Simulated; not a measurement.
# P4Mg2Si, PBEsol: a self-consistent calculation at fixed positions

Program: an electronic-structure code (development build), plane waves with its own PAW datasets. The cell is a crystal's, with a point defect. It was generated, and needn't be a real material.

## Input

Lengths are in Å, energies in eV and positions fractional. Keys for the starting density, mixing and convergence are left out.

```yaml
crystal:
  lattice:
    - [0.043458, 5.667354, 0.032201]
    - [5.615206, 0.043458, -0.017909]
    - [2.845132, 2.826996, -4.954771]
  atoms:
    - { symbol: P, position: [0.376296, 0.384783, 0.757527] }
    - { symbol: P, position: [0.597095, 0.106585, 0.252635] }
    - { symbol: P, position: [0.869329, 0.846846, 0.755489] }
    - { symbol: P, position: [0.141128, 0.623511, 0.268099] }
    - { symbol: Mg, position: [0.503924, 0.492538, 0.99353] }
    - { symbol: Mg, position: [0.253192, 0.770656, 0.490007] }
    - { symbol: Si, position: [0.011178, 0.994476, 0.982134] }
kpoints:
  mp_grid: { grid: [4, 4, 4], shift: [0.5, 0.5, 0.5] }
magnetization:
  spin_polarized: false
scf:
  occupations: { method: cold, width: 0.0295 }
  lower_state_search: "off"
hamiltonian:
  pseudopotentials: { kind: paw }
  xc: pbesol
basis:
  ecutwfc: 420
```

## Result

- Free energy: -7400.9101 eV per cell, -1057.2729 eV per atom (its zero depends on the PAW datasets)
- Energy extrapolated to zero smearing: -7400.9095 eV per cell
- Valence electrons: 44
- k-points at the start of the run: 32
- Spin: not polarised

Electrons near each atom are the smooth valence density's integral over a sphere (radii in Å: P 1.39, Mg 1.40, Si 1.40). The spheres may overlap, only waves up to 11 Å⁻¹ are summed, and the values aren't ionic charges.

| Atom | Electrons |
|---|---|
| P 1 | 4.36 |
| P 2 | 4.41 |
| P 3 | 4.43 |
| P 4 | 4.35 |
| Mg 5 | 9.64 |
| Mg 6 | 9.82 |
| Si 7 | 3.19 |

Long-wave Fourier components of the smooth valence density, as its integral over the cell times exp(-iG·r), in electrons:

| h k l | d, Å | Re | Im |
|---|---|---|---|
| 0 0 1 | 4.962 | 2.23 | 0.06 |
| 1 0 0 | 4.945 | -7.04 | -9.04 |
| 0 1 1 | 4.900 | -6.80 | -9.99 |
| 1 0 1 | 4.897 | -7.49 | 9.26 |
| 0 1 0 | 4.873 | -5.38 | 8.90 |
| 1 1 1 | 4.020 | 1.62 | 1.36 |
| 1 -1 0 | 3.958 | 1.73 | -1.75 |
| 1 1 0 | 3.129 | 14.9 | 6.62 |
| 1 1 2 | 3.118 | 15.4 | -6.67 |
| 1 -1 -1 | 3.113 | 15.6 | -8.26 |
| 1 -1 1 | 3.075 | 16.0 | 8.33 |
| 1 0 -1 | 2.871 | -5.31 | 7.07 |
| 0 1 2 | 2.858 | -6.22 | 5.68 |
| 1 0 2 | 2.842 | -4.80 | -6.82 |

This state isn't known to be the ground state.
